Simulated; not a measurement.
# In4Na4, a composed functional: a self-consistent calculation at fixed positions

Program: an electronic-structure code (development build), plane waves with its own PAW datasets. The cell is strained, with displaced atoms. It was generated, and needn't be a real material.

## Input

Lengths are in Å, energies in eV and positions fractional. Keys for the starting density, mixing and convergence are left out.

```yaml
crystal:
  lattice:
    - [-3.781381, 7.274742, 3.481335]
    - [3.685641, -0.105445, 3.596485]
    - [3.591034, 3.547617, -0.010838]
  atoms:
    - { symbol: In, position: [0.976992, 0.065092, 0.965399] }
    - { symbol: In, position: [0.506674, 0.527914, 0.017207] }
    - { symbol: In, position: [0.164449, 0.438918, 0.181163] }
    - { symbol: In, position: [0.614429, 0.809307, 0.377852] }
    - { symbol: Na, position: [0.24794, 0.682379, 0.56479] }
    - { symbol: Na, position: [0.736406, 0.22334, 0.486225] }
    - { symbol: Na, position: [0.312178, 0.188115, 0.632105] }
    - { symbol: Na, position: [0.852084, 0.540206, 0.805711] }
kpoints:
  mp_grid: { grid: [2, 4, 4], shift: [0.0, 0.0, 0.0] }
magnetization:
  spin_polarized: false
scf:
  occupations: { method: fermi_dirac }
  lower_state_search: "off"
hamiltonian:
  pseudopotentials: { kind: paw }
  xc: { exchange: r2scan, correlation: pbe }
basis:
  ecutwfc: 500
```

## Result

- Free energy: -28399.1719 eV per cell, -3549.8965 eV per atom (its zero depends on the PAW datasets)
- Energy extrapolated to zero smearing: -28399.1456 eV per cell
- Valence electrons: 88
- k-points at the start of the run: 20
- Spin: not polarised

Electrons near each atom are the smooth valence density's integral over a sphere (radii in Å: In 1.40, Na 1.40). The spheres may overlap, only waves up to 11 Å⁻¹ are summed, and the values aren't ionic charges.

| Atom | Electrons |
|---|---|
| In 1 | 11.44 |
| In 2 | 11.55 |
| In 3 | 11.50 |
| In 4 | 11.53 |
| Na 5 | 8.43 |
| Na 6 | 8.34 |
| Na 7 | 8.47 |
| Na 8 | 8.38 |

Long-wave Fourier components of the smooth valence density, as its integral over the cell times exp(-iG·r), in electrons:

| h k l | d, Å | Re | Im |
|---|---|---|---|
| 1 0 0 | 8.370 | -1.74 | -1.27 |
| 0 1 0 | 4.375 | -12.5 | -2.42 |
| 0 1 1 | 4.360 | -5.98 | -1.09 |
| 1 0 1 | 4.333 | 10.9 | 5.78 |
| 1 -1 0 | 4.276 | 7.88 | 16.6 |
| 2 0 0 | 4.185 | -6.60 | -5.27 |
| 0 0 1 | 4.131 | -0.63 | 0.34 |
| 1 1 1 | 4.114 | 16.7 | -0.33 |
| 1 -1 -1 | 3.660 | 0.37 | 2.20 |
| 2 0 1 | 3.616 | 6.74 | 1.08 |
| 1 1 0 | 3.572 | 2.89 | -2.51 |
| 2 -1 0 | 3.416 | -2.94 | -3.23 |
| 1 0 -1 | 3.288 | 9.69 | -4.95 |
| 2 1 1 | 3.260 | 3.77 | -1.65 |

This state isn't known to be the ground state.
